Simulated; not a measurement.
# F3RbCa, PBE: a self-consistent calculation at fixed positions

Program: an electronic-structure code (development build), plane waves with its own PAW datasets. The cell is strained, with displaced atoms. It was generated, and needn't be a real material.

## Input

Lengths are in Å, energies in eV and positions fractional. Keys for the starting density, mixing and convergence are left out.

```yaml
crystal:
  lattice:
    - [4.387109, 0.00757, -0.015569]
    - [0.00757, 4.357858, 0.009604]
    - [-0.015569, 0.009604, 4.397083]
  atoms:
    - { symbol: F, position: [0.02646, 0.466017, 0.497579] }
    - { symbol: F, position: [0.52898, 0.993367, 0.51799] }
    - { symbol: F, position: [0.477455, 0.510453, 0.989545] }
    - { symbol: Rb, position: [0.994983, 0.983583, 0.012436] }
    - { symbol: Ca, position: [0.527496, 0.466311, 0.490499] }
kpoints:
  mp_grid: { grid: [4, 4, 4], shift: [0.5, 0.5, 0.0] }
magnetization:
  spin_polarized: false
scf:
  occupations: { method: fermi_dirac }
  lower_state_search: "off"
hamiltonian:
  pseudopotentials: { kind: paw }
  xc: pbe
basis:
  ecutwfc: 420
```

## Result

- Free energy: -7517.9875 eV per cell, -1503.5975 eV per atom (its zero depends on the PAW datasets)
- Energy extrapolated to zero smearing: -7517.9875 eV per cell
- Valence electrons: 40
- k-points at the start of the run: 32
- Spin: not polarised

Electrons near each atom are the smooth valence density's integral over a sphere (radii in Å: F 0.96, Rb 1.40, Ca 1.40). The spheres may overlap, only waves up to 11 Å⁻¹ are summed, and the values aren't ionic charges.

| Atom | Electrons |
|---|---|
| F 1 | 6.73 |
| F 2 | 6.74 |
| F 3 | 6.72 |
| Rb 4 | 7.46 |
| Ca 5 | 8.84 |

Long-wave Fourier components of the smooth valence density, as the integral over the cell of the density times exp(-iG·r), in electrons:

| h k l | d, Å | Re | Im |
|---|---|---|---|
| 0 0 1 | 4.397 | -7.64 | 0.15 |
| 1 0 0 | 4.387 | -7.47 | 0.62 |
| 0 1 0 | 4.358 | -7.37 | -1.57 |
| 1 0 -1 | 3.117 | 4.47 | -0.67 |
| 0 1 1 | 3.102 | 4.18 | 3.38 |
| 1 1 0 | 3.097 | 4.52 | 1.77 |
| 1 0 1 | 3.095 | 4.41 | -2.83 |
| 0 1 -1 | 3.088 | 4.36 | 2.65 |
| 1 -1 0 | 3.086 | 4.49 | 2.04 |
| 1 -1 -1 | 2.536 | 13.4 | 0.36 |
| 1 1 -1 | 2.534 | 13.3 | 0.87 |
| 1 1 1 | 2.530 | 13.1 | -0.53 |
| 1 -1 1 | 2.517 | 12.7 | -1.00 |
| 0 0 2 | 2.199 | 19.6 | -0.14 |

This state isn't known to be the ground state.
